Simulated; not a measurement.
# YSi6, a composed functional: a self-consistent calculation at fixed positions

Program: an electronic-structure code (development build), plane waves with its own PAW datasets. The cell is a known structure type with other elements put in, then strained and with its atoms displaced. It was generated, and needn't be a real material.

## Input

Lengths are in Å, energies in eV and positions fractional. Keys for the starting density, mixing and convergence are left out.

```yaml
crystal:
  lattice:
    - [5.037062, -0.046907, 0.003156]
    - [-0.046907, 5.105643, 0.089984]
    - [0.003156, 0.089984, 5.072563]
  atoms:
    - { symbol: "Y", position: [0.988881, 0.98392, 0.010672] }
    - { symbol: Si, position: [0.219847, 0.49197, 0.502553] }
    - { symbol: Si, position: [0.505235, 0.198218, 0.48433] }
    - { symbol: Si, position: [0.801391, 0.50673, 0.507825] }
    - { symbol: Si, position: [0.488048, 0.768781, 0.510666] }
    - { symbol: Si, position: [0.521166, 0.522231, 0.172479] }
    - { symbol: Si, position: [0.491478, 0.451021, 0.799818] }
kpoints:
  mp_grid: { grid: [2, 2, 2], shift: [0, 0, 0] }
magnetization:
  spin_polarized: false
scf:
  occupations: { method: fermi_dirac }
hamiltonian:
  pseudopotentials: { kind: paw }
  xc: { preset: r2scan0, exx: 0.342 }
basis:
  ecutwfc: 500
```

## Result

The hybrid ran on the mesh above. Its free energy and density were then corrected to a 4×4×4 mesh, by adding the change that an r2SCAN run showed between the two meshes.

- Free energy: -7679.6189 eV per cell, -1097.0884 eV per atom (its zero depends on the PAW datasets)
- Valence electrons: 35
- k-points at the start of the run: 8
- Spin: not polarised

Electrons near each atom are the smooth valence density's integral over a sphere (radii in Å: Y 1.40, Si 1.40). The spheres may overlap, only waves up to 11 Å⁻¹ are summed, and the values aren't ionic charges.

| Atom | Electrons |
|---|---|
| Y 1 | 8.51 |
| Si 2 | 4.79 |
| Si 3 | 4.46 |
| Si 4 | 4.50 |
| Si 5 | 4.71 |
| Si 6 | 4.46 |
| Si 7 | 4.84 |

Long-wave Fourier components of the smooth valence density, as its integral over the cell times exp(-iG·r), in electrons:

| h k l | d, Å | Re | Im |
|---|---|---|---|
| 0 1 0 | 5.103 | -1.37 | 0.49 |
| 0 0 1 | 5.070 | -0.51 | -0.24 |
| 1 0 0 | 5.036 | -1.24 | 0.55 |
| 0 1 1 | 3.662 | 8.03 | -0.15 |
| 1 -1 0 | 3.618 | 7.92 | -0.47 |
| 1 0 1 | 3.576 | 7.52 | 0.19 |
| 1 0 -1 | 3.570 | 6.90 | 1.14 |
| 1 1 0 | 3.552 | 7.59 | 1.18 |
| 0 1 -1 | 3.535 | 6.82 | 1.12 |
| 1 -1 -1 | 2.979 | 6.59 | -0.06 |
| 1 1 1 | 2.945 | 6.02 | 0.57 |
| 1 -1 1 | 2.913 | 6.55 | -0.59 |
| 1 1 -1 | 2.874 | 6.42 | 1.04 |
| 0 2 0 | 2.551 | 5.56 | 0.82 |

This state isn't known to be the ground state.
